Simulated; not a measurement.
# BiAs, a composed functional: a self-consistent calculation at fixed positions

Program: an electronic-structure code (development build), plane waves with its own PAW datasets. The system is an isolated atom, molecule or cluster in a periodic box.

## Input

Lengths are in Å, energies in eV and positions fractional. Keys for the starting density, mixing and convergence are left out.

```yaml
crystal:
  lattice:
    - [9.311131, 0.0, 0.0]
    - [0.0, 9.311131, 0.0]
    - [0.0, 0.0, 9.311131]
  atoms:
    - { symbol: Bi, position: [0.5, 0.5, 0.378942605], spin: 1.0 }
    - { symbol: As, position: [0.5, 0.5, 0.621057395], spin: 1.0 }
kpoints:
  mp_grid: { grid: [1, 1, 1], shift: [0.0, 0.0, 0.0] }
magnetization:
  spin_polarized: true
scf:
  occupations: { method: gaussian, width: 0.0527 }
hamiltonian:
  pseudopotentials: { kind: paw }
  xc: { exchange: r2scan, correlation: pbe }
basis:
  ecutwfc: 500
```

## Result

- Free energy: -17270.6199 eV per cell, -8635.3099 eV per atom (its zero depends on the PAW datasets)
- Energy extrapolated to zero smearing: -17270.6199 eV per cell
- Valence electrons: 30
- k-points at the start of the run: 1
- Spin: collinear, with every site's spin moment under 0.01 μB

Electrons near each atom are the smooth valence density's integral over a sphere (radii in Å: Bi 1.40, As 1.40). The spheres may overlap, only waves up to 11 Å⁻¹ are summed, and the values aren't ionic charges.

| Atom | Electrons |
|---|---|
| Bi 1 | 12.96 |
| As 2 | 14.05 |

Long-wave Fourier components of the smooth valence density, as its integral over the cell times exp(-iG·r), in electrons:

| h k l | d, Å | Re | Im |
|---|---|---|---|
| 0 0 1 | 9.311 | -20.4 | 0.47 |
| 0 1 0 | 9.311 | -28.1 | 0.00 |
| 1 0 0 | 9.311 | -28.1 | 0.00 |
| 0 1 1 | 6.584 | 19.2 | -0.63 |
| 0 1 -1 | 6.584 | 19.2 | 0.63 |
| 1 0 1 | 6.584 | 19.2 | -0.63 |
| 1 0 -1 | 6.584 | 19.2 | 0.63 |
| 1 1 0 | 6.584 | 26.5 | 0.00 |
| 1 -1 0 | 6.584 | 26.5 | 0.00 |
| 1 1 1 | 5.376 | -18.1 | 0.77 |
| 1 1 -1 | 5.376 | -18.1 | -0.77 |
| 1 -1 1 | 5.376 | -18.1 | 0.77 |
| 1 -1 -1 | 5.376 | -18.1 | -0.77 |
| 0 0 2 | 4.656 | 1.38 | -1.45 |

This state isn't known to be the ground state.
